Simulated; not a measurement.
# PtH4, PBE: a self-consistent calculation at fixed positions

Program: an electronic-structure code (development build), plane waves with its own PAW datasets. The system is an isolated atom, molecule or cluster in a periodic box.

## Input

Lengths are in Å, energies in eV and positions fractional. Keys for the starting density, mixing and convergence are left out.

```yaml
crystal:
  lattice:
    - [14.215727, 0.0, 0.0]
    - [0.0, 14.271655, 0.0]
    - [0.0, 0.0, 14.426273]
  atoms:
    - { symbol: Pt, position: [0.52333906, 0.494772801, 0.485450436] }
    - { symbol: H, position: [0.511460673, 0.585058388, 0.410494349] }
    - { symbol: H, position: [0.577721491, 0.533440381, 0.589505651] }
    - { symbol: H, position: [0.583425895, 0.414941612, 0.436269277] }
    - { symbol: H, position: [0.416574105, 0.452833286, 0.517281322] }
kpoints:
  mp_grid: { grid: [1, 1, 1], shift: [0.0, 0.0, 0.0] }
magnetization:
  spin_polarized: false
scf:
  occupations: { method: fermi_dirac }
  lower_state_search: "off"
hamiltonian:
  pseudopotentials: { kind: paw }
  xc: pbe
basis:
  ecutwfc: 420
```

## Result

- Free energy: -12581.4390 eV per cell, -2516.2878 eV per atom (its zero depends on the PAW datasets)
- Energy extrapolated to zero smearing: -12581.2703 eV per cell
- Valence electrons: 22
- k-points at the start of the run: 1
- Spin: not polarised

Electrons near each atom are the smooth valence density's integral over a sphere (radii in Å: Pt 1.40, H 0.66). The spheres may overlap, only waves up to 11 Å⁻¹ are summed, and the values aren't ionic charges.

| Atom | Electrons |
|---|---|
| Pt 1 | 17.00 |
| H 2 | 0.61 |
| H 3 | 0.58 |
| H 4 | 0.67 |
| H 5 | 0.61 |

Long-wave Fourier components of the smooth valence density, as its integral over the cell times exp(-iG·r), in electrons:

| h k l | d, Å | Re | Im |
|---|---|---|---|
| 0 0 1 | 14.426 | -21.0 | -1.86 |
| 0 1 0 | 14.272 | -21.1 | -0.65 |
| 1 0 0 | 14.216 | -20.9 | 3.09 |
| 0 1 1 | 10.146 | 20.1 | 2.41 |
| 0 1 -1 | 10.146 | 20.2 | -1.02 |
| 1 0 1 | 10.126 | 20.2 | -1.06 |
| 1 0 -1 | 10.126 | 19.7 | -4.71 |
| 1 1 0 | 10.072 | 20.1 | -2.40 |
| 1 -1 0 | 10.072 | 20.0 | -3.50 |
| 1 1 1 | 8.258 | -19.4 | 0.33 |
| 1 1 -1 | 8.258 | -19.0 | 3.98 |
| 1 -1 1 | 8.258 | -19.4 | 1.82 |
| 1 -1 -1 | 8.258 | -18.9 | 4.92 |
| 0 0 2 | 7.213 | 18.2 | 3.40 |

This state isn't known to be the ground state.
